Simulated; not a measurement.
# Ti2O4, r2SCAN with spin-orbit coupling: a self-consistent calculation at fixed positions

Program: an electronic-structure code (development build), plane waves with its own PAW datasets. The cell is strained, with displaced atoms. It was generated, and needn't be a real material.

## Input

Lengths are in Å, energies in eV and positions fractional. Keys for the starting density, mixing and convergence are left out.

```yaml
crystal:
  lattice:
    - [-1.9336729, 1.94560098, 4.88509327]
    - [1.94353778, -1.93350956, 4.88420828]
    - [1.9294903, 1.92932697, -4.88028722]
  atoms:
    - { symbol: Ti, position: [0.98530209, 0.98360468, 0.98645351], spin: 1, spin_axis: [0.34509, 0.34506, -0.87284] }
    - { symbol: Ti, position: [0.76649589, 0.2525814, 0.50322461], spin: 1, spin_axis: [0.34509, 0.34506, -0.87284] }
    - { symbol: O, position: [0.19822111, 0.19308137, 0.02895472] }
    - { symbol: O, position: [0.9310955, 0.40120096, 0.50104681] }
    - { symbol: O, position: [0.57683976, 0.06291867, 0.51972088] }
    - { symbol: O, position: [0.83321354, 0.81889058, 0.00616624] }
kpoints:
  mp_grid: { grid: [5, 5, 7], shift: [0.0, 0.0, 0.5] }
magnetization:
  noncollinear: true
  spin_orbit: true
scf:
  occupations: { method: fermi_dirac }
hamiltonian:
  pseudopotentials: { kind: paw_fr }
  xc: r2scan
basis:
  ecutwfc: 500
```

## Result

- Free energy: -7286.4819 eV per cell, -1214.4137 eV per atom (its zero depends on the PAW datasets)
- Energy extrapolated to zero smearing: -7286.4819 eV per cell
- Valence electrons: 48
- k-points at the start of the run: 175
- Spin: spinor wavefunctions, with every site's spin moment under 0.01 μB

Electrons near each atom are the smooth valence density's integral over a sphere (radii in Å: Ti 1.40, O 0.95). The spheres may overlap, only waves up to 11 Å⁻¹ are summed, and the values aren't ionic charges.

| Atom | Electrons |
|---|---|
| Ti 1 | 12.48 |
| Ti 2 | 12.83 |
| O 3 | 5.78 |
| O 4 | 6.08 |
| O 5 | 5.77 |
| O 6 | 5.97 |

Long-wave Fourier components of the smooth valence density, as its integral over the cell times exp(-iG·r), in electrons:

| h k l | d, Å | Re | Im |
|---|---|---|---|
| 1 1 -1 | 4.885 | -0.25 | 3.11 |
| 1 0 0 | 3.605 | 13.0 | 12.7 |
| 0 1 0 | 3.603 | 12.3 | -12.2 |
| 0 1 -1 | 3.599 | 11.7 | 12.7 |
| 1 0 -1 | 3.598 | 12.4 | -11.8 |
| 1 -1 0 | 2.742 | 0.09 | 1.17 |
| 0 0 1 | 2.736 | -0.07 | 0.33 |
| 2 1 -1 | 2.496 | -3.91 | 3.94 |
| 1 2 -1 | 2.495 | 1.15 | 0.30 |
| 2 1 -2 | 2.490 | 0.87 | -0.64 |
| 1 2 -2 | 2.490 | -4.87 | 1.69 |
| 2 2 -2 | 2.442 | 8.14 | -0.36 |
| 2 0 -1 | 2.392 | 2.15 | -0.18 |
| 0 2 -1 | 2.391 | 2.65 | -0.81 |

This state isn't known to be the ground state.
